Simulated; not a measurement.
# Mo2Te4, r2SCAN: a self-consistent calculation at fixed positions

Program: an electronic-structure code (development build), plane waves with its own PAW datasets. The cell is strained, with displaced atoms. It was generated, and needn't be a real material.

## Input

Lengths are in Å, energies in eV and positions fractional. Keys for the starting density, mixing and convergence are left out.

```yaml
crystal:
  lattice:
    - [1.729298, 2.971887, -0.003335]
    - [-1.739852, 2.977981, 0.002233]
    - [-0.022095, -0.002525, 13.685881]
  atoms:
    - { symbol: Mo, position: [0.3275, 0.34114, 0.268089] }
    - { symbol: Mo, position: [0.731588, 0.673848, 0.748108] }
    - { symbol: Te, position: [0.274123, 0.367407, 0.624854] }
    - { symbol: Te, position: [0.639887, 0.715896, 0.137717] }
    - { symbol: Te, position: [0.398474, 0.341797, 0.890323] }
    - { symbol: Te, position: [0.630667, 0.63842, 0.388651] }
kpoints:
  mp_grid: { grid: [6, 6, 2], shift: [0.5, 0.0, 0.0] }
magnetization:
  spin_polarized: false
scf:
  occupations: { method: fermi_dirac }
  lower_state_search: "off"
hamiltonian:
  pseudopotentials: { kind: paw }
  xc: r2scan
basis:
  ecutwfc: 500
```

## Result

- Free energy: -37914.4739 eV per cell, -6319.0790 eV per atom (its zero depends on the PAW datasets)
- Energy extrapolated to zero smearing: -37914.4650 eV per cell
- Valence electrons: 92
- k-points at the start of the run: 36
- Spin: not polarised

Electrons near each atom are the smooth valence density's integral over a sphere (radii in Å: Mo 1.40, Te 1.40). The spheres may overlap, only waves up to 11 Å⁻¹ are summed, and the values aren't ionic charges.

| Atom | Electrons |
|---|---|
| Mo 1 | 12.97 |
| Mo 2 | 12.85 |
| Te 3 | 14.43 |
| Te 4 | 14.29 |
| Te 5 | 14.18 |
| Te 6 | 14.43 |

Long-wave Fourier components of the smooth valence density, as its integral over the cell times exp(-iG·r), in electrons:

| h k l | d, Å | Re | Im |
|---|---|---|---|
| 0 0 1 | 13.686 | -2.52 | -0.88 |
| 0 0 2 | 6.843 | -21.4 | 2.20 |
| 0 0 3 | 4.562 | 2.42 | 1.94 |
| 0 0 4 | 3.421 | -23.2 | 7.23 |
| 0 1 0 | 3.002 | -27.4 | 1.90 |
| 1 0 0 | 2.992 | -25.9 | 0.07 |
| 1 1 0 | 2.975 | -23.5 | 2.37 |
| 0 1 1 | 2.933 | 12.4 | -1.68 |
| 0 1 -1 | 2.930 | -3.77 | 1.61 |
| 1 0 -1 | 2.925 | -8.79 | -3.19 |
| 1 0 1 | 2.921 | 2.24 | 7.81 |
| 1 1 -1 | 2.907 | 12.8 | 5.58 |
| 1 1 1 | 2.907 | -10.1 | 1.61 |
| 0 1 2 | 2.751 | 9.34 | -5.33 |

This state isn't known to be the ground state.
